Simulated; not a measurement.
# Li2Gd2Sn4, PBE: a self-consistent calculation at fixed positions

Program: an electronic-structure code (development build), plane waves with its own PAW datasets. The cell is a known structure type with other elements put in, at an estimated volume. It was generated, and needn't be a real material.

## Input

Lengths are in Å, energies in eV and positions fractional. Keys for the starting density, mixing and convergence are left out.

```yaml
crystal:
  lattice:
    - [0.0, 5.34748632, 0.0]
    - [5.34748632, 0.0, 0.0]
    - [2.67374266, 2.67374266, -6.17017607]
  atoms:
    - { symbol: Li, position: [0.5, 0.5, 0.0], spin: 0.0 }
    - { symbol: Li, position: [0.25, 0.75, 0.5], spin: 0.0 }
    - { symbol: Gd, position: [0.0, 0.0, 0.0], spin: 7.0 }
    - { symbol: Gd, position: [0.75, 0.25, 0.5], spin: -7.0 }
    - { symbol: Sn, position: [0.2234, 0.2234, 0.5532], spin: 0.0 }
    - { symbol: Sn, position: [0.9734, 0.4734, 0.0532], spin: 0.0 }
    - { symbol: Sn, position: [0.5266, 0.0266, 0.9468], spin: 0.0 }
    - { symbol: Sn, position: [0.7766, 0.7766, 0.4468], spin: 0.0 }
kpoints:
  mp_grid: { grid: [4, 4, 3], shift: [0.0, 0.0, 0.5] }
magnetization:
  spin_polarized: true
scf:
  occupations: { method: methfessel_paxton, width: 0.0191 }
hamiltonian:
  pseudopotentials: { kind: paw }
  xc: pbe
basis:
  ecutwfc: 420
```

## Result

- Free energy: -43167.4206 eV per cell, -5395.9276 eV per atom (its zero depends on the PAW datasets)
- Energy extrapolated to zero smearing: -43167.4206 eV per cell
- Valence electrons: 98
- k-points at the start of the run: 17
- Spin: collinear
- Total spin moment of the cell: about -0.1 μB

Electrons near each atom are the smooth valence density's integral over a sphere (radii in Å: Li 1.40, Gd 1.40, Sn 1.40). The spheres may overlap, only waves up to 11 Å⁻¹ are summed, and the values aren't ionic charges. The spin moments are the program's own, from other spheres that don't overlap.

| Atom | Electrons | Spin moment, μB |
|---|---|---|
| Li 1 | 2.78 | -0.01 |
| Li 2 | 2.78 | 0.01 |
| Gd 3 | 16.30 | 6.96 |
| Gd 4 | 16.30 | -6.97 |
| Sn 5 | 12.51 | 0.01 |
| Sn 6 | 12.51 | -0.02 |
| Sn 7 | 12.51 | -0.02 |
| Sn 8 | 12.51 | 0.01 |

Long-wave Fourier components of the smooth valence density, as its integral over the cell times exp(-iG·r), in electrons:

| h k l | d, Å | Re | Im |
|---|---|---|---|
| 0 1 0 | 4.907 | 15.6 | -15.6 |
| 0 1 1 | 4.907 | 15.6 | 15.6 |
| 1 0 0 | 4.907 | 15.6 | 15.6 |
| 1 0 1 | 4.907 | 15.6 | -15.6 |
| 0 1 -1 | 3.260 | 0.82 | 0.82 |
| 1 0 -1 | 3.260 | 0.82 | -0.82 |
| 0 1 2 | 3.260 | 0.83 | -0.82 |
| 1 0 2 | 3.260 | 0.83 | 0.82 |
| 1 1 0 | 3.224 | -6.69 | 0.00 |
| 1 -1 1 | 3.224 | -6.68 | 0.00 |
| 1 -1 -1 | 3.224 | -6.68 | 0.00 |
| 1 1 2 | 3.224 | -6.69 | 0.00 |
| 0 0 2 | 3.085 | 51.2 | 0.00 |
| 0 2 1 | 2.674 | 51.2 | 0.00 |

This state isn't known to be the ground state.
